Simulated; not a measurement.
# P2Tl2S6, a composed functional: a self-consistent calculation at fixed positions

Program: an electronic-structure code (development build), plane waves with its own PAW datasets. The cell is a known structure type with other elements put in, then strained and with its atoms displaced. It was generated, and needn't be a real material.

## Input

Lengths are in Å, energies in eV and positions fractional. Keys for the starting density, mixing and convergence are left out.

```yaml
crystal:
  lattice:
    - [6.400297, -0.03074, 0.006894]
    - [-3.22677, 5.58331, 0.03462]
    - [-3.20176, 1.917656, 6.787865]
  atoms:
    - { symbol: P, position: [0.544645, 0.436591, 0.634934] }
    - { symbol: Tl, position: [0.83198, 0.148461, 0.490883] }
    - { symbol: Tl, position: [0.122501, 0.814485, 0.495645] }
    - { symbol: S, position: [0.57068, 0.072612, 0.738477] }
    - { symbol: S, position: [0.95029, 0.748118, 0.757093] }
    - { symbol: S, position: [0.199467, 0.401021, 0.75443] }
    - { symbol: P, position: [0.446082, 0.526426, 0.339055] }
    - { symbol: S, position: [0.413207, 0.916602, 0.265783] }
    - { symbol: S, position: [0.087855, 0.269173, 0.228961] }
    - { symbol: S, position: [0.73496, 0.556441, 0.209777] }
kpoints:
  mp_grid: { grid: [4, 4, 3], shift: [0.0, 0.0, 0.5] }
magnetization:
  spin_polarized: false
scf:
  occupations: { method: fermi_dirac }
  lower_state_search: "off"
hamiltonian:
  pseudopotentials: { kind: paw }
  xc: { exchange: r2scan, correlation: pbesol }
basis:
  ecutwfc: 500
```

## Result

- Free energy: -29918.8980 eV per cell, -2991.8898 eV per atom (its zero depends on the PAW datasets)
- Energy extrapolated to zero smearing: -29918.8001 eV per cell
- Valence electrons: 72
- k-points at the start of the run: 26
- Spin: not polarised

Electrons near each atom are the smooth valence density's integral over a sphere (radii in Å: P 1.39, Tl 1.40, S 1.32). The spheres may overlap, only waves up to 11 Å⁻¹ are summed, and the values aren't ionic charges.

| Atom | Electrons |
|---|---|
| P 1 | 4.75 |
| Tl 2 | 11.22 |
| Tl 3 | 11.25 |
| S 4 | 5.26 |
| S 5 | 5.20 |
| S 6 | 5.14 |
| P 7 | 4.93 |
| S 8 | 5.18 |
| S 9 | 5.32 |
| S 10 | 5.17 |

Long-wave Fourier components of the smooth valence density, as the integral over the cell of the density times exp(-iG·r), in electrons:

| h k l | d, Å | Re | Im |
|---|---|---|---|
| 0 0 1 | 6.778 | -25.5 | -1.02 |
| 1 -1 -1 | 5.381 | 2.83 | 1.52 |
| 0 1 0 | 5.351 | 2.99 | -0.41 |
| 1 0 0 | 5.344 | 7.08 | 0.33 |
| 0 1 1 | 4.912 | -7.22 | 0.27 |
| 1 -1 0 | 4.876 | -4.60 | -0.79 |
| 1 0 -1 | 4.837 | -6.41 | -2.72 |
| 1 -1 -2 | 3.765 | -1.82 | 0.98 |
| 1 0 1 | 3.758 | -6.72 | 0.63 |
| 0 1 -1 | 3.729 | -7.44 | -1.48 |
| 0 0 2 | 3.389 | -3.59 | -0.60 |
| 0 1 2 | 3.306 | 7.03 | 3.59 |
| 1 -1 1 | 3.277 | 6.72 | -0.65 |
| 1 0 -2 | 3.262 | 6.90 | 1.91 |

This state isn't known to be the ground state.
